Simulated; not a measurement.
# SnVSe6Li4, PBE: a self-consistent calculation at fixed positions

Program: an electronic-structure code (development build), plane waves with its own PAW datasets. The cell is a crystal's, with a point defect. It was generated, and needn't be a real material.

## Input

Lengths are in Å, energies in eV and positions fractional. Keys for the starting density, mixing and convergence are left out.

```yaml
crystal:
  lattice:
    - [0.04078, 7.170284, 0.049522]
    - [6.16873, -3.549747, 0.047521]
    - [3.87398, -0.023142, -6.664181]
  atoms:
    - { symbol: Sn, position: [0.143893, 0.470039, 0.855769] }
    - { symbol: V, position: [0.309904, 0.473223, 0.351054] }
    - { symbol: Se, position: [0.180332, 0.209676, 0.710165] }
    - { symbol: Se, position: [0.019552, 0.209339, 0.251067] }
    - { symbol: Se, position: [0.539991, 0.885296, 0.713529] }
    - { symbol: Se, position: [0.355033, 0.893812, 0.21738] }
    - { symbol: Se, position: [0.846039, 0.510013, 0.764376] }
    - { symbol: Se, position: [0.659234, 0.542556, 0.248396] }
    - { symbol: Li, position: [0.509574, 0.105072, 0.871821] }
    - { symbol: Li, position: [0.606696, 0.11392, 0.380642] }
    - { symbol: Li, position: [0.773361, 0.771005, 0.866592] }
    - { symbol: Li, position: [0.954776, 0.742848, 0.389987] }
kpoints:
  mp_grid: { grid: [3, 4, 3], shift: [0.5, 0.5, 0.5] }
magnetization:
  spin_polarized: false
scf:
  occupations: { method: fermi_dirac }
  lower_state_search: "off"
hamiltonian:
  pseudopotentials: { kind: paw }
  xc: pbe
basis:
  ecutwfc: 420
```

## Result

- Free energy: -42579.0313 eV per cell, -3548.2526 eV per atom (its zero depends on the PAW datasets)
- Energy extrapolated to zero smearing: -42578.9436 eV per cell
- Valence electrons: 135
- k-points at the start of the run: 18
- Spin: not polarised

Electrons near each atom are the smooth valence density's integral over a sphere (radii in Å: Sn 1.40, V 1.40, Se 1.40, Li 1.40). The spheres may overlap, only waves up to 11 Å⁻¹ are summed, and the values aren't ionic charges.

| Atom | Electrons |
|---|---|
| Sn 1 | 12.31 |
| V 2 | 12.06 |
| Se 3 | 15.03 |
| Se 4 | 15.02 |
| Se 5 | 15.10 |
| Se 6 | 15.02 |
| Se 7 | 15.19 |
| Se 8 | 15.08 |
| Li 9 | 2.92 |
| Li 10 | 2.92 |
| Li 11 | 2.86 |
| Li 12 | 2.72 |

Long-wave Fourier components of the smooth valence density, as its integral over the cell times exp(-iG·r), in electrons:

| h k l | d, Å | Re | Im |
|---|---|---|---|
| 0 0 1 | 6.708 | -2.36 | 0.03 |
| 1 0 0 | 6.015 | -0.74 | -13.5 |
| 1 -1 0 | 5.923 | -0.52 | 18.5 |
| 0 1 1 | 5.830 | -0.84 | 2.16 |
| 0 1 0 | 5.386 | -16.9 | -6.68 |
| 1 -1 -1 | 5.232 | -7.49 | 7.15 |
| 1 0 1 | 5.213 | 0.20 | 11.5 |
| 1 0 -1 | 3.986 | 9.37 | -6.68 |
| 1 -1 1 | 3.925 | -10.9 | -13.1 |
| 0 1 2 | 3.812 | 8.87 | -21.2 |
| 1 1 1 | 3.590 | -12.3 | -44.7 |
| 2 -1 0 | 3.585 | 42.9 | 2.43 |
| 1 -2 -1 | 3.556 | 18.7 | -54.3 |
| 0 1 -1 | 3.451 | -3.47 | 2.83 |

This state isn't known to be the ground state.
